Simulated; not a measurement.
# W2Al2B2, PBE: a self-consistent calculation at fixed positions

Program: an electronic-structure code (development build), plane waves with its own PAW datasets. The cell matches entry 4343329 of the Crystallography Open Database, at 1.045 times its volume per atom.

## Input

Lengths are in Å, energies in eV and positions fractional. Keys for the starting density, mixing and convergence are left out.

```yaml
crystal:
  lattice:
    - [3.248911, 0.0, 0.0]
    - [1.624456, -7.055696, 0.0]
    - [0.0, 0.0, -3.147839]
  atoms:
    - { symbol: W, position: [0.91002, 0.17996, 0.75] }
    - { symbol: W, position: [0.08998, 0.82004, 0.25] }
    - { symbol: Al, position: [0.30058, 0.39884, 0.25] }
    - { symbol: Al, position: [0.69942, 0.60116, 0.75] }
    - { symbol: B, position: [0.4645, 0.071, 0.25] }
    - { symbol: B, position: [0.5355, 0.929, 0.75] }
kpoints:
  mp_grid: { grid: [6, 3, 6], shift: [0.5, 0.0, 0.5] }
magnetization:
  spin_polarized: false
scf:
  occupations: { method: gaussian, width: 0.2078 }
  lower_state_search: "off"
hamiltonian:
  pseudopotentials: { kind: paw }
  xc: pbe
basis:
  ecutwfc: 420
```

## Result

- Free energy: -22158.2465 eV per cell, -3693.0411 eV per atom (its zero depends on the PAW datasets)
- Energy extrapolated to zero smearing: -22158.2303 eV per cell
- Valence electrons: 40
- k-points at the start of the run: 27
- Spin: not polarised

Electrons near each atom are the smooth valence density's integral over a sphere (radii in Å: W 1.40, Al 1.40, B 1.15). The spheres may overlap, only waves up to 11 Å⁻¹ are summed, and the values aren't ionic charges.

| Atom | Electrons |
|---|---|
| W 1 | 12.66 |
| W 2 | 12.66 |
| Al 3 | 2.51 |
| Al 4 | 2.51 |
| B 5 | 3.22 |
| B 6 | 3.22 |

Long-wave Fourier components of the smooth valence density, as its integral over the cell times exp(-iG·r), in electrons:

| h k l | d, Å | Re | Im |
|---|---|---|---|
| 0 1 0 | 7.056 | 11.5 | 0.00 |
| 0 2 0 | 3.528 | -8.39 | 0.00 |
| 1 0 0 | 3.166 | 9.88 | 0.00 |
| 1 1 0 | 3.166 | 9.88 | 0.00 |
| 0 1 1 | 2.875 | 11.0 | 0.00 |
| 0 1 -1 | 2.875 | -11.0 | 0.00 |
| 1 2 0 | 2.673 | -2.93 | 0.00 |
| 1 -1 0 | 2.673 | -2.93 | 0.00 |
| 0 3 0 | 2.352 | -9.57 | 0.00 |
| 0 2 1 | 2.349 | 6.74 | 0.00 |
| 0 2 -1 | 2.349 | -6.74 | 0.00 |
| 1 0 1 | 2.232 | -5.42 | 0.00 |
| 1 0 -1 | 2.232 | 5.42 | 0.00 |
| 1 1 1 | 2.232 | 5.42 | 0.00 |

This state isn't known to be the ground state.
